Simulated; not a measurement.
# RhHf, a composed functional: a self-consistent calculation at fixed positions

Program: an electronic-structure code (development build), plane waves with its own PAW datasets. The system is an isolated atom, molecule or cluster in a periodic box.

## Input

Lengths are in Å, energies in eV and positions fractional. Keys for the starting density, mixing and convergence are left out.

```yaml
crystal:
  lattice:
    - [10.085452, 0.0, 0.0]
    - [0.0, 10.916587, 0.0]
    - [0.0, 0.0, 12.088204]
  atoms:
    - { symbol: Rh, position: [0.479045884, 0.564916386, 0.385652726], spin: 3.0 }
    - { symbol: Hf, position: [0.520954116, 0.435083614, 0.614347274], spin: 2.0 }
kpoints:
  mp_grid: { grid: [1, 1, 1], shift: [0.0, 0.0, 0.0] }
magnetization:
  spin_polarized: true
scf:
  occupations: { method: fermi_dirac }
hamiltonian:
  pseudopotentials: { kind: paw }
  xc: { exchange: r2scan, correlation: pbe }
basis:
  ecutwfc: 500
```

## Result

- Free energy: -22134.8531 eV per cell, -11067.4265 eV per atom (its zero depends on the PAW datasets)
- Energy extrapolated to zero smearing: -22134.8506 eV per cell
- Valence electrons: 43
- k-points at the start of the run: 1
- Spin: collinear
- Total spin moment of the cell: about 3.0 μB

Electrons near each atom are the smooth valence density's integral over a sphere (radii in Å: Rh 1.40, Hf 1.40). The spheres may overlap, only waves up to 11 Å⁻¹ are summed, and the values aren't ionic charges. The spin moments are the program's own, from other spheres that don't overlap.

| Atom | Electrons | Spin moment, μB |
|---|---|---|
| Rh 1 | 15.78 | 1.27 |
| Hf 2 | 23.59 | 1.01 |

Long-wave Fourier components of the smooth valence density, as its integral over the cell times exp(-iG·r), in electrons:

| h k l | d, Å | Re | Im |
|---|---|---|---|
| 0 0 1 | 12.088 | -31.4 | 5.65 |
| 0 1 0 | 10.917 | -37.9 | -3.38 |
| 1 0 0 | 10.085 | -40.7 | 1.11 |
| 0 1 1 | 8.102 | 38.1 | -2.52 |
| 0 1 -1 | 8.102 | 17.4 | 7.44 |
| 1 0 1 | 7.744 | 26.4 | -6.16 |
| 1 0 -1 | 7.744 | 33.2 | 4.54 |
| 1 1 0 | 7.408 | 38.0 | 2.22 |
| 1 -1 0 | 7.408 | 33.9 | -4.18 |
| 1 1 1 | 6.316 | -34.7 | 3.38 |
| 1 1 -1 | 6.316 | -21.0 | -6.65 |
| 1 -1 1 | 6.316 | -12.0 | 7.54 |
| 1 -1 -1 | 6.316 | -37.7 | -1.41 |
| 0 0 2 | 6.044 | 5.30 | -7.80 |

A later search on this cell and these settings reached a state 50 meV per atom lower, so the state above isn't the ground state.
